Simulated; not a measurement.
# GeBaSe2O8, a composed functional: a self-consistent calculation at fixed positions

Program: an electronic-structure code (development build), plane waves with its own PAW datasets. The cell is a known structure type with other elements put in, at an estimated volume. It was generated, and needn't be a real material.

## Input

Lengths are in Å, energies in eV and positions fractional. Keys for the starting density, mixing and convergence are left out.

```yaml
crystal:
  lattice:
    - [4.128367, 2.63011, 0.0]
    - [4.128367, -2.63011, 0.0]
    - [0.690419, 0.0, -7.965186]
  atoms:
    - { symbol: Ge, position: [0.0, 0.0, 0.0] }
    - { symbol: Ba, position: [0.0, 0.0, 0.5] }
    - { symbol: Se, position: [0.36962, 0.36962, 0.80495] }
    - { symbol: Se, position: [0.63038, 0.63038, 0.19505] }
    - { symbol: O, position: [0.2314, 0.2314, 0.9527] }
    - { symbol: O, position: [0.7686, 0.7686, 0.0473] }
    - { symbol: O, position: [0.3175, 0.3175, 0.6172] }
    - { symbol: O, position: [0.6825, 0.6825, 0.3828] }
    - { symbol: O, position: [0.7288, 0.2294, 0.826] }
    - { symbol: O, position: [0.7706, 0.2712, 0.174] }
    - { symbol: O, position: [0.2712, 0.7706, 0.174] }
    - { symbol: O, position: [0.2294, 0.7288, 0.826] }
kpoints:
  mp_grid: { grid: [4, 4, 3], shift: [0.0, 0.0, 0.5] }
magnetization:
  spin_polarized: false
scf:
  occupations: { method: fermi_dirac }
  lower_state_search: "off"
hamiltonian:
  pseudopotentials: { kind: paw }
  xc: { exchange: rpbe, correlation: pbe }
basis:
  ecutwfc: 420
```

## Result

- Free energy: -25753.1323 eV per cell, -2146.0944 eV per atom (its zero depends on the PAW datasets)
- Energy extrapolated to zero smearing: -25753.1021 eV per cell
- Valence electrons: 104
- k-points at the start of the run: 17
- Spin: not polarised

Electrons near each atom are the smooth valence density's integral over a sphere (radii in Å: Ge 1.40, Ba 1.40, Se 1.40, O 0.95). The spheres may overlap, only waves up to 11 Å⁻¹ are summed, and the values aren't ionic charges.

| Atom | Electrons |
|---|---|
| Ge 1 | 14.15 |
| Ba 2 | 7.32 |
| Se 3 | 19.22 |
| Se 4 | 19.22 |
| O 5 | 5.99 |
| O 6 | 5.99 |
| O 7 | 5.88 |
| O 8 | 5.88 |
| O 9 | 5.95 |
| O 10 | 5.95 |
| O 11 | 5.95 |
| O 12 | 5.95 |

Long-wave Fourier components of the smooth valence density, as its integral over the cell times exp(-iG·r), in electrons:

| h k l | d, Å | Re | Im |
|---|---|---|---|
| 0 0 1 | 7.965 | 27.9 | 0.00 |
| 0 1 0 | 4.432 | -3.54 | 0.00 |
| 1 0 0 | 4.432 | -3.54 | 0.00 |
| 1 1 0 | 4.113 | 17.8 | 0.00 |
| 0 0 2 | 3.983 | -5.13 | 0.00 |
| 0 1 1 | 3.951 | 30.4 | 0.00 |
| 1 0 1 | 3.951 | 30.4 | 0.00 |
| 0 1 -1 | 3.798 | -21.1 | 0.00 |
| 1 0 -1 | 3.798 | -21.1 | 0.00 |
| 1 1 1 | 3.790 | -21.7 | 0.00 |
| 1 1 -1 | 3.532 | 40.2 | 0.00 |
| 0 1 2 | 3.033 | 31.4 | 0.00 |
| 1 0 2 | 3.033 | 31.4 | 0.00 |
| 1 1 2 | 2.993 | -13.2 | 0.00 |

This state isn't known to be the ground state.
